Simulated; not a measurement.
# Tl8Sc2, r2SCAN: a self-consistent calculation at fixed positions

Program: an electronic-structure code (development build), plane waves with its own PAW datasets. The cell is a known structure type with other elements put in, then strained and with its atoms displaced. It was generated, and needn't be a real material.

## Input

Lengths are in Å, energies in eV and positions fractional. Keys for the starting density, mixing and convergence are left out.

```yaml
crystal:
  lattice:
    - [4.117066, 0.050278, 0.046202]
    - [1.977626, -6.707379, 0.064316]
    - [-0.118446, 0.065661, -10.190696]
  atoms:
    - { symbol: Tl, position: [0.92277, 0.157808, 0.747293] }
    - { symbol: Tl, position: [0.091643, 0.846791, 0.249675] }
    - { symbol: Tl, position: [0.254189, 0.49625, 0.748467] }
    - { symbol: Tl, position: [0.760654, 0.486235, 0.252895] }
    - { symbol: Tl, position: [0.619456, 0.716604, 0.950223] }
    - { symbol: Tl, position: [0.357511, 0.279582, 0.446773] }
    - { symbol: Tl, position: [0.357952, 0.29416, 0.062356] }
    - { symbol: Tl, position: [0.643434, 0.717959, 0.558684] }
    - { symbol: Sc, position: [0.986279, 0.006708, 0.995195] }
    - { symbol: Sc, position: [0.99652, 0.991639, 0.496184] }
kpoints:
  mp_grid: { grid: [5, 3, 2], shift: [0.0, 0.0, 0.0] }
magnetization:
  spin_polarized: false
scf:
  occupations: { method: fermi_dirac, width: 0.0104 }
  lower_state_search: "off"
hamiltonian:
  pseudopotentials: { kind: paw }
  xc: r2scan
basis:
  ecutwfc: 500
```

## Result

- Free energy: -95947.6785 eV per cell, -9594.7678 eV per atom (its zero depends on the PAW datasets)
- Energy extrapolated to zero smearing: -95947.6766 eV per cell
- Valence electrons: 126
- k-points at the start of the run: 16
- Spin: not polarised

Electrons near each atom are the smooth valence density's integral over a sphere (radii in Å: Tl 1.40, Sc 1.40). The spheres may overlap, only waves up to 11 Å⁻¹ are summed, and the values aren't ionic charges.

| Atom | Electrons |
|---|---|
| Tl 1 | 11.41 |
| Tl 2 | 11.39 |
| Tl 3 | 11.30 |
| Tl 4 | 11.31 |
| Tl 5 | 11.32 |
| Tl 6 | 11.33 |
| Tl 7 | 11.33 |
| Tl 8 | 11.33 |
| Sc 9 | 9.57 |
| Sc 10 | 9.62 |

Long-wave Fourier components of the smooth valence density, as its integral over the cell times exp(-iG·r), in electrons:

| h k l | d, Å | Re | Im |
|---|---|---|---|
| 0 0 1 | 10.188 | -0.55 | -0.45 |
| 0 1 0 | 6.731 | -0.51 | -1.17 |
| 0 1 -1 | 5.650 | -3.50 | -0.14 |
| 0 1 1 | 5.583 | 1.98 | 0.01 |
| 0 0 2 | 5.094 | 7.64 | -1.02 |
| 0 1 -2 | 4.088 | 17.6 | 0.50 |
| 0 1 2 | 4.037 | 17.4 | 3.09 |
| 1 0 0 | 3.963 | 7.97 | -0.72 |
| 1 1 0 | 3.909 | 10.3 | -0.45 |
| 1 0 -1 | 3.716 | -0.56 | 0.14 |
| 1 1 -1 | 3.681 | 1.84 | -0.46 |
| 1 0 1 | 3.670 | -1.55 | -0.60 |
| 1 1 1 | 3.619 | 1.14 | -0.76 |
| 0 0 3 | 3.396 | 0.91 | -0.38 |

This state isn't known to be the ground state.
